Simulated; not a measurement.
# MnNaCs2F6, LDA +U: a self-consistent calculation at fixed positions

Program: an electronic-structure code (development build), plane waves with its own PAW datasets. The cell is a known structure type with other elements put in, at an estimated volume. It was generated, and needn't be a real material.

## Input

Lengths are in Å, energies in eV and positions fractional. Keys for the starting density, mixing and convergence are left out.

```yaml
crystal:
  lattice:
    - [0.0, 4.27406602, 4.27406602]
    - [4.27406602, 0.0, 4.27406602]
    - [4.27406602, 4.27406602, 0.0]
  atoms:
    - { symbol: Mn, position: [0.0, 0.0, 0.0], spin: 4.0 }
    - { symbol: Na, position: [0.5, 0.5, 0.5] }
    - { symbol: Cs, position: [0.25, 0.25, 0.25] }
    - { symbol: Cs, position: [0.75, 0.75, 0.75] }
    - { symbol: F, position: [0.770234478, 0.229765522, 0.229765522] }
    - { symbol: F, position: [0.229765522, 0.770234478, 0.770234478] }
    - { symbol: F, position: [0.229765522, 0.770234478, 0.229765522] }
    - { symbol: F, position: [0.770234478, 0.229765522, 0.770234478] }
    - { symbol: F, position: [0.229765522, 0.229765522, 0.770234478] }
    - { symbol: F, position: [0.770234478, 0.770234478, 0.229765522] }
kpoints:
  mp_grid: { grid: [4, 4, 4], shift: [0.0, 0.0, 0.0] }
magnetization:
  spin_polarized: true
scf:
  occupations: { method: fermi_dirac }
hamiltonian:
  pseudopotentials: { kind: paw }
  xc: lda
  hubbard:
    projectors: all-electron-ortho-atomic
    sites: [{ species: Mn, l: d, u_eff: 4.58 }]
basis:
  ecutwfc: 420
```

## Result

- Free energy: -21088.4659 eV per cell, -2108.8466 eV per atom (its zero depends on the PAW datasets)
- Energy extrapolated to zero smearing: -21088.4615 eV per cell
- Valence electrons: 84
- k-points at the start of the run: 36 (the crystal's symmetry wasn't imposed)
- Spin: collinear
- Total spin moment of the cell: about 4.0 μB

Electrons near each atom are the smooth valence density's integral over a sphere (radii in Å: Mn 1.40, Na 1.40, Cs 1.40, F 0.96). The spheres may overlap, only waves up to 11 Å⁻¹ are summed, and the values aren't ionic charges. The spin moments are the program's own, from other spheres that don't overlap.

| Atom | Electrons | Spin moment, μB |
|---|---|---|
| Mn 1 | 14.85 | 3.40 |
| Na 2 | 8.41 | 0.00 |
| Cs 3 | 6.70 | 0.00 |
| Cs 4 | 6.70 | 0.00 |
| F 5 | 6.67 | -0.04 |
| F 6 | 6.67 | -0.04 |
| F 7 | 6.70 | 0.04 |
| F 8 | 6.70 | 0.04 |
| F 9 | 6.70 | 0.04 |
| F 10 | 6.70 | 0.04 |

Eigenvalues of the Hubbard occupation matrices (spin up; spin down):

- Mn 1 3d: 0.38 0.99 1.00 1.00 1.00; 0.07 0.07 0.07 0.16 0.18

Long-wave Fourier components of the smooth valence density, as its integral over the cell times exp(-iG·r), in electrons:

| h k l | d, Å | Re | Im |
|---|---|---|---|
| 0 0 1 | 4.935 | 9.68 | 0.00 |
| 0 1 0 | 4.935 | 9.68 | 0.00 |
| 1 0 0 | 4.935 | 9.68 | 0.00 |
| 1 1 1 | 4.935 | 9.68 | 0.00 |
| 0 1 1 | 4.274 | 22.3 | 0.00 |
| 1 0 1 | 4.274 | 22.1 | 0.00 |
| 1 1 0 | 4.274 | 22.1 | 0.00 |
| 0 1 -1 | 3.022 | 12.5 | 0.00 |
| 1 0 -1 | 3.022 | 12.6 | 0.00 |
| 1 1 2 | 3.022 | 12.6 | 0.00 |
| 1 2 1 | 3.022 | 12.6 | 0.00 |
| 1 -1 0 | 3.022 | 12.6 | 0.00 |
| 2 1 1 | 3.022 | 12.5 | 0.00 |
| 0 1 2 | 2.577 | 1.84 | 0.00 |

This state isn't known to be the ground state.
